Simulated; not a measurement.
# TiSe2, PBE: a self-consistent calculation at fixed positions

Program: an electronic-structure code (development build), plane waves with its own PAW datasets. The cell is a crystal's, with a point defect. It was generated, and needn't be a real material.

## Input

Lengths are in Å, energies in eV and positions fractional. Keys for the starting density, mixing and convergence are left out.

```yaml
crystal:
  lattice:
    - [1.774253, 3.080985, 0.001603]
    - [-1.776299, 3.082166, -0.002074]
    - [-1.768345, 1.027241, 7.032337]
  atoms:
    - { symbol: Ti, position: [0.994111, 0.005824, 0.996668] }
    - { symbol: Se, position: [0.274971, 0.442775, 0.809401] }
    - { symbol: Se, position: [0.722256, 0.558757, 0.171696] }
kpoints:
  mp_grid: { grid: [6, 6, 3], shift: [0.5, 0.5, 0.0] }
magnetization:
  spin_polarized: false
scf:
  occupations: { method: cold, width: 0.1152 }
  lower_state_search: "off"
hamiltonian:
  pseudopotentials: { kind: paw }
  xc: pbe
basis:
  ecutwfc: 420
```

## Result

- Free energy: -13440.3540 eV per cell, -4480.1180 eV per atom (its zero depends on the PAW datasets)
- Energy extrapolated to zero smearing: -13440.3540 eV per cell
- Valence electrons: 44
- k-points at the start of the run: 54
- Spin: not polarised

Electrons near each atom are the smooth valence density's integral over a sphere (radii in Å: Ti 1.40, Se 1.40). The spheres may overlap, only waves up to 11 Å⁻¹ are summed, and the values aren't ionic charges.

| Atom | Electrons |
|---|---|
| Ti 1 | 11.38 |
| Se 2 | 15.25 |
| Se 3 | 15.31 |

Long-wave Fourier components of the smooth valence density, as its integral over the cell times exp(-iG·r), in electrons:

| h k l | d, Å | Re | Im |
|---|---|---|---|
| 0 0 1 | 7.034 | 23.0 | 0.97 |
| 0 0 2 | 3.517 | -7.17 | -1.49 |
| 1 1 0 | 3.049 | 2.98 | -0.01 |
| 0 1 1 | 3.044 | 5.83 | -0.20 |
| 1 0 0 | 3.044 | 3.69 | 0.24 |
| 1 1 1 | 2.958 | -13.8 | -1.18 |
| 0 1 0 | 2.956 | -13.0 | -0.17 |
| 1 0 -1 | 2.951 | -13.6 | 1.17 |
| 1 1 -1 | 2.661 | 22.7 | -1.04 |
| 1 0 1 | 2.659 | 23.0 | 1.51 |
| 0 1 2 | 2.656 | 24.0 | 2.04 |
| 0 1 -1 | 2.489 | -7.52 | 0.51 |
| 1 1 2 | 2.489 | -5.60 | -1.19 |
| 1 0 -2 | 2.484 | -6.10 | 1.32 |

This state isn't known to be the ground state.
